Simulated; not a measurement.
# AgCuBi2Ba2, ωPBEh: a self-consistent calculation at fixed positions

Program: an electronic-structure code (development build), plane waves with its own PAW datasets. The cell is a crystal's, with a point defect. It was generated, and needn't be a real material.

## Input

Lengths are in Å, energies in eV and positions fractional. Keys for the starting density, mixing and convergence are left out.

```yaml
crystal:
  lattice:
    - [4.796671, 0.04266, -0.015835]
    - [-2.361391, 4.180619, -0.052531]
    - [-0.031623, -0.139393, 9.332775]
  atoms:
    - { symbol: Ag, position: [0.376113, 0.706214, 0.752111] }
    - { symbol: Cu, position: [0.730297, 0.409252, 0.257258] }
    - { symbol: Bi, position: [0.32381, 0.699174, 0.250318] }
    - { symbol: Bi, position: [0.616159, 0.285333, 0.702723] }
    - { symbol: Ba, position: [0.97493, 0.041786, 0.971778] }
    - { symbol: Ba, position: [0.93362, 0.048446, 0.524316] }
kpoints:
  mp_grid: { grid: [3, 3, 1], shift: [0, 0, 0] }
magnetization:
  spin_polarized: false
scf:
  occupations: { method: fermi_dirac }
hamiltonian:
  pseudopotentials: { kind: paw }
  xc: wpbeh
basis:
  ecutwfc: 420
```

## Result

The hybrid ran on the mesh above. Its free energy and density were then corrected to a 4×4×2 mesh, by adding the change that a PBE run showed between the two meshes.

- Free energy: -50893.6401 eV per cell, -8482.2734 eV per atom (its zero depends on the PAW datasets)
- Valence electrons: 88
- k-points at the start of the run: 5
- Spin: not polarised

Electrons near each atom are the smooth valence density's integral over a sphere (radii in Å: Ag 1.40, Cu 1.40, Bi 1.40, Ba 1.40). The spheres may overlap, only waves up to 11 Å⁻¹ are summed, and the values aren't ionic charges.

| Atom | Electrons |
|---|---|
| Ag 1 | 18.25 |
| Cu 2 | 18.39 |
| Bi 3 | 12.94 |
| Bi 4 | 13.20 |
| Ba 5 | 7.34 |
| Ba 6 | 7.45 |

Long-wave Fourier components of the smooth valence density, as its integral over the cell times exp(-iG·r), in electrons:

| h k l | d, Å | Re | Im |
|---|---|---|---|
| 0 0 1 | 9.330 | -4.79 | 1.91 |
| 0 0 2 | 4.665 | -42.0 | -4.06 |
| 0 1 0 | 4.200 | -13.2 | 2.43 |
| 1 0 0 | 4.197 | -15.2 | 6.28 |
| 1 -1 0 | 4.134 | -18.1 | 2.46 |
| 0 1 -1 | 3.873 | 4.62 | -8.45 |
| 1 0 -1 | 3.857 | -7.98 | 5.55 |
| 1 0 1 | 3.799 | 12.9 | -13.5 |
| 1 -1 1 | 3.792 | -10.4 | 5.76 |
| 0 1 1 | 3.789 | -2.37 | 15.7 |
| 1 -1 -1 | 3.767 | 15.2 | -1.45 |
| 0 1 -2 | 3.168 | 31.3 | -7.65 |
| 1 0 -2 | 3.152 | 24.4 | -4.12 |
| 0 0 3 | 3.110 | 7.73 | 8.20 |

This state isn't known to be the ground state.
